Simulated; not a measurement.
# Bi2Ge2H2S3, r2SCAN: a self-consistent calculation at fixed positions

Program: an electronic-structure code (development build), plane waves with its own PAW datasets. The cell is a known structure type with other elements put in, then strained and with its atoms displaced. It was generated, and needn't be a real material.

## Input

Lengths are in Å, energies in eV and positions fractional. Keys for the starting density, mixing and convergence are left out.

```yaml
crystal:
  lattice:
    - [1.955417, 3.274253, 0.131204]
    - [-1.834963, 3.204709, 0.153913]
    - [-0.090363, 0.655032, 14.186568]
  atoms:
    - { symbol: Bi, position: [0.041301, 0.998792, 0.179904] }
    - { symbol: Bi, position: [0.00926, 0.004307, 0.8034] }
    - { symbol: Ge, position: [0.301974, 0.38948, 0.603586] }
    - { symbol: Ge, position: [0.655727, 0.670237, 0.407644] }
    - { symbol: H, position: [0.422834, 0.248779, 0.906865] }
    - { symbol: H, position: [0.699508, 0.66883, 0.092724] }
    - { symbol: S, position: [0.370725, 0.321864, 0.299503] }
    - { symbol: S, position: [0.647655, 0.732814, 0.694347] }
    - { symbol: S, position: [0.987788, 0.05284, 0.492264] }
kpoints:
  mp_grid: { grid: [5, 6, 2], shift: [0.5, 0.5, 0.0] }
magnetization:
  spin_polarized: false
scf:
  occupations: { method: fermi_dirac, width: 0.0685 }
  lower_state_search: "off"
hamiltonian:
  pseudopotentials: { kind: paw }
  xc: r2scan
basis:
  ecutwfc: 500
```

## Result

- Free energy: -36173.0570 eV per cell, -4019.2286 eV per atom (its zero depends on the PAW datasets)
- Energy extrapolated to zero smearing: -36173.0210 eV per cell
- Valence electrons: 78
- k-points at the start of the run: 30
- Spin: not polarised

Electrons near each atom are the smooth valence density's integral over a sphere (radii in Å: Bi 1.40, Ge 1.40, H 0.66, S 1.32). The spheres may overlap, only waves up to 11 Å⁻¹ are summed, and the values aren't ionic charges.

| Atom | Electrons |
|---|---|
| Bi 1 | 12.69 |
| Bi 2 | 12.77 |
| Ge 3 | 12.89 |
| Ge 4 | 12.96 |
| H 5 | 0.53 |
| H 6 | 0.54 |
| S 7 | 5.39 |
| S 8 | 5.55 |
| S 9 | 5.46 |

Long-wave Fourier components of the smooth valence density, as its integral over the cell times exp(-iG·r), in electrons:

| h k l | d, Å | Re | Im |
|---|---|---|---|
| 0 0 1 | 14.143 | -19.3 | 1.01 |
| 0 0 2 | 7.072 | -12.1 | -2.31 |
| 0 0 3 | 4.714 | -11.2 | -4.03 |
| 0 0 4 | 3.536 | -12.0 | 3.07 |
| 1 0 0 | 3.322 | 6.31 | -3.11 |
| 1 0 1 | 3.259 | 16.2 | 1.07 |
| 1 1 0 | 3.228 | 7.20 | -2.24 |
| 0 1 0 | 3.215 | 5.16 | 1.45 |
| 1 0 -1 | 3.211 | 5.81 | -2.14 |
| 1 1 1 | 3.210 | 2.51 | -0.66 |
| 0 1 1 | 3.174 | 18.3 | -2.30 |
| 0 1 -1 | 3.096 | 9.08 | -0.86 |
| 1 1 -1 | 3.087 | 18.1 | -0.30 |
| 1 0 2 | 3.047 | -23.2 | -0.35 |

This state isn't known to be the ground state.
